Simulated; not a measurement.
# Sb2Rb4Au7, r2SCAN: a self-consistent calculation at fixed positions

Program: an electronic-structure code (development build), plane waves with its own PAW datasets. The cell is a known structure type with other elements put in, then strained and with its atoms displaced. It was generated, and needn't be a real material.

## Input

Lengths are in Å, energies in eV and positions fractional. Keys for the starting density, mixing and convergence are left out.

```yaml
crystal:
  lattice:
    - [6.71887, 0.050442, -0.017151]
    - [-3.315751, 5.793406, -0.025067]
    - [-3.369327, 1.858935, 9.457745]
  atoms:
    - { symbol: Sb, position: [0.523332, 0.575123, 0.40231] }
    - { symbol: Sb, position: [0.528469, 0.518322, 0.621784] }
    - { symbol: Rb, position: [0.844889, 0.282503, 0.431859] }
    - { symbol: Rb, position: [0.180022, 0.805943, 0.573804] }
    - { symbol: Au, position: [0.033619, 0.993545, 0.976234] }
    - { symbol: Au, position: [0.771591, 0.191729, 0.771966] }
    - { symbol: Au, position: [0.776859, 0.808189, 0.765633] }
    - { symbol: Au, position: [0.21593, 0.217234, 0.790318] }
    - { symbol: Au, position: [0.291552, 0.852829, 0.214675] }
    - { symbol: Au, position: [0.850514, 0.84283, 0.211144] }
    - { symbol: Au, position: [0.223431, 0.212344, 0.220514] }
    - { symbol: Rb, position: [0.724151, 0.288748, 0.090201] }
    - { symbol: Rb, position: [0.287498, 0.675286, 0.946803] }
kpoints:
  mp_grid: { grid: [3, 3, 2], shift: [0.5, 0.0, 0.0] }
magnetization:
  spin_polarized: false
scf:
  occupations: { method: fermi_dirac }
  lower_state_search: "off"
hamiltonian:
  pseudopotentials: { kind: paw }
  xc: r2scan
basis:
  ecutwfc: 500
```

## Result

- Free energy: -118252.7798 eV per cell, -9096.3677 eV per atom (its zero depends on the PAW datasets)
- Energy extrapolated to zero smearing: -118252.7157 eV per cell
- Valence electrons: 199
- k-points at the start of the run: 10
- Spin: not polarised

Electrons near each atom are the smooth valence density's integral over a sphere (radii in Å: Sb 1.40, Rb 1.40, Au 1.40). The spheres may overlap, only waves up to 11 Å⁻¹ are summed, and the values aren't ionic charges.

| Atom | Electrons |
|---|---|
| Sb 1 | 13.57 |
| Sb 2 | 13.77 |
| Rb 3 | 7.47 |
| Rb 4 | 7.46 |
| Au 5 | 18.24 |
| Au 6 | 17.89 |
| Au 7 | 18.14 |
| Au 8 | 18.10 |
| Au 9 | 17.89 |
| Au 10 | 17.92 |
| Au 11 | 17.93 |
| Rb 12 | 7.48 |
| Rb 13 | 7.48 |

Long-wave Fourier components of the smooth valence density, as its integral over the cell times exp(-iG·r), in electrons:

| h k l | d, Å | Re | Im |
|---|---|---|---|
| 0 0 1 | 9.460 | 16.6 | 3.31 |
| 1 0 0 | 5.724 | 11.9 | -2.19 |
| 0 1 0 | 5.712 | 26.9 | 1.82 |
| 1 -1 -1 | 5.663 | 19.3 | -10.0 |
| 1 0 -1 | 5.433 | 53.7 | -11.3 |
| 0 1 1 | 5.361 | 52.9 | -11.3 |
| 1 -1 0 | 5.356 | 52.9 | 1.72 |
| 0 0 2 | 4.730 | -51.5 | -2.99 |
| 0 1 -1 | 4.524 | 17.8 | -0.23 |
| 1 0 1 | 4.494 | 4.76 | -8.35 |
| 1 -1 -2 | 4.478 | -5.24 | -9.26 |
| 1 0 -2 | 4.097 | 1.44 | -8.48 |
| 1 -1 1 | 4.053 | -9.69 | 2.73 |
| 0 1 2 | 4.039 | -12.6 | 5.98 |

This state isn't known to be the ground state.
